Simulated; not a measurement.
# Bi8Sn4, a composed functional: a self-consistent calculation at fixed positions

Program: an electronic-structure code (development build), plane waves with its own PAW datasets. The cell is a known structure type with other elements put in, at an estimated volume. It was generated, and needn't be a real material.

## Input

Lengths are in Å, energies in eV and positions fractional. Keys for the starting density, mixing and convergence are left out.

```yaml
crystal:
  lattice:
    - [-5.959179, 0.0, 0.0]
    - [2.97959, 0.0, 10.071451]
    - [2.97959, 5.331106, 0.0]
  atoms:
    - { symbol: Bi, position: [0.04615, 0.0923, 0.25] }
    - { symbol: Bi, position: [0.20385, 0.4077, 0.25] }
    - { symbol: Bi, position: [0.95385, 0.9077, 0.75] }
    - { symbol: Bi, position: [0.79615, 0.5923, 0.75] }
    - { symbol: Bi, position: [0.4571, 0.25, 0.9142] }
    - { symbol: Bi, position: [0.7929, 0.25, 0.5858] }
    - { symbol: Bi, position: [0.5429, 0.75, 0.0858] }
    - { symbol: Bi, position: [0.2071, 0.75, 0.4142] }
    - { symbol: Sn, position: [0.49898, 0.99796, 0.25] }
    - { symbol: Sn, position: [0.75102, 0.50204, 0.25] }
    - { symbol: Sn, position: [0.50102, 0.00204, 0.75] }
    - { symbol: Sn, position: [0.24898, 0.49796, 0.75] }
kpoints:
  mp_grid: { grid: [4, 2, 4], shift: [0.0, 0.5, 0.0] }
magnetization:
  spin_polarized: false
scf:
  occupations: { method: fermi_dirac, width: 0.0244 }
  lower_state_search: "off"
hamiltonian:
  pseudopotentials: { kind: paw }
  xc:
    exchange: { pbe: { weight: 1.0, kappa: 1.001, mu: 0.1244 } }
    correlation: lyp
basis:
  ecutwfc: 420
```

## Result

- Free energy: -121455.4661 eV per cell, -10121.2888 eV per atom (its zero depends on the PAW datasets)
- Energy extrapolated to zero smearing: -121455.4580 eV per cell
- Valence electrons: 176
- k-points at the start of the run: 10
- Spin: not polarised

Electrons near each atom are the smooth valence density's integral over a sphere (radii in Å: Bi 1.40, Sn 1.40). The spheres may overlap, only waves up to 11 Å⁻¹ are summed, and the values aren't ionic charges.

| Atom | Electrons |
|---|---|
| Bi 1 | 12.83 |
| Bi 2 | 12.83 |
| Bi 3 | 12.83 |
| Bi 4 | 12.83 |
| Bi 5 | 12.86 |
| Bi 6 | 12.86 |
| Bi 7 | 12.86 |
| Bi 8 | 12.86 |
| Sn 9 | 12.38 |
| Sn 10 | 12.38 |
| Sn 11 | 12.38 |
| Sn 12 | 12.38 |

Long-wave Fourier components of the smooth valence density, as its integral over the cell times exp(-iG·r), in electrons:

| h k l | d, Å | Re | Im |
|---|---|---|---|
| 1 0 0 | 5.037 | -9.62 | 0.00 |
| 1 0 -1 | 5.037 | -9.62 | 0.00 |
| 1 -1 0 | 5.037 | -9.61 | 0.00 |
| 1 -1 -1 | 5.037 | 9.61 | 0.00 |
| 0 2 0 | 5.036 | 16.9 | 0.00 |
| 0 1 1 | 4.712 | -0.96 | 0.00 |
| 0 1 -1 | 4.712 | 0.96 | 0.00 |
| 1 1 0 | 4.112 | -8.79 | 0.00 |
| 1 1 -1 | 4.112 | 8.79 | 0.00 |
| 1 -2 0 | 4.112 | -8.78 | 0.00 |
| 1 -2 -1 | 4.112 | -8.78 | 0.00 |
| 1 2 0 | 3.185 | 13.8 | 0.00 |
| 1 2 -1 | 3.185 | 13.8 | 0.00 |
| 1 -3 0 | 3.185 | 13.8 | 0.00 |

This state isn't known to be the ground state.
